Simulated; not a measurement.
# Zn4Ca2Sb4, r2SCAN: a self-consistent calculation at fixed positions

Program: an electronic-structure code (development build), plane waves with its own PAW datasets. The cell is a slab in vacuum. It was generated, and needn't be a real material.

## Input

Lengths are in Å, energies in eV and positions fractional. Keys for the starting density, mixing and convergence are left out.

```yaml
crystal:
  lattice:
    - [4.432849, 0.0, 0.0]
    - [2.27375, -3.997588, 0.0]
    - [0.0, 0.0, 26.563679]
  atoms:
    - { symbol: Zn, position: [0.656728, 0.672402, 0.044703] }
    - { symbol: Zn, position: [0.474584, 0.799843, 0.312737] }
    - { symbol: Zn, position: [0.21155, 0.397164, 0.250107] }
    - { symbol: Zn, position: [0.09525, 0.483142, 0.514568] }
    - { symbol: Ca, position: [0.93705, 0.067955, 0.138643] }
    - { symbol: Ca, position: [0.741661, 0.158178, 0.421409] }
    - { symbol: Sb, position: [0.607359, 0.747079, 0.216495] }
    - { symbol: Sb, position: [0.341189, 0.885577, 0.485879] }
    - { symbol: Sb, position: [0.271052, 0.364619, 0.068439] }
    - { symbol: Sb, position: [0.116341, 0.490426, 0.343563] }
kpoints:
  mp_grid: { grid: [5, 5, 1], shift: [0.0, 0.5, 0.0] }
magnetization:
  spin_polarized: false
scf:
  occupations: { method: fermi_dirac }
  lower_state_search: "off"
hamiltonian:
  pseudopotentials: { kind: paw }
  xc: r2scan
basis:
  ecutwfc: 500
```

## Result

- Free energy: -42946.0398 eV per cell, -4294.6040 eV per atom (its zero depends on the PAW datasets)
- Energy extrapolated to zero smearing: -42946.0363 eV per cell
- Valence electrons: 128
- k-points at the start of the run: 13
- Spin: not polarised

Electrons near each atom are the smooth valence density's integral over a sphere (radii in Å: Zn 1.40, Ca 1.40, Sb 1.40). The spheres may overlap, only waves up to 11 Å⁻¹ are summed, and the values aren't ionic charges.

| Atom | Electrons |
|---|---|
| Zn 1 | 11.12 |
| Zn 2 | 11.23 |
| Zn 3 | 11.28 |
| Zn 4 | 11.06 |
| Ca 5 | 8.35 |
| Ca 6 | 8.40 |
| Sb 7 | 13.30 |
| Sb 8 | 13.29 |
| Sb 9 | 13.26 |
| Sb 10 | 13.32 |

Long-wave Fourier components of the smooth valence density, as its integral over the cell times exp(-iG·r), in electrons:

| h k l | d, Å | Re | Im |
|---|---|---|---|
| 0 0 1 | 26.564 | -13.8 | -71.9 |
| 0 0 2 | 13.282 | 9.99 | -2.45 |
| 0 0 3 | 8.855 | -5.60 | -11.8 |
| 0 0 4 | 6.641 | 24.5 | -22.2 |
| 0 0 5 | 5.313 | -23.6 | -19.3 |
| 0 0 6 | 4.427 | 8.34 | -16.2 |
| 0 1 0 | 3.998 | -18.8 | 11.5 |
| 0 1 1 | 3.953 | 3.54 | 7.18 |
| 0 1 -1 | 3.953 | -11.6 | -13.6 |
| 1 1 0 | 3.900 | -30.1 | -7.90 |
| 1 1 1 | 3.859 | -4.64 | 17.9 |
| 1 1 -1 | 3.859 | 3.36 | -17.7 |
| 1 0 0 | 3.853 | -6.37 | -19.1 |
| 0 1 2 | 3.828 | -1.35 | -4.86 |

This state isn't known to be the ground state.
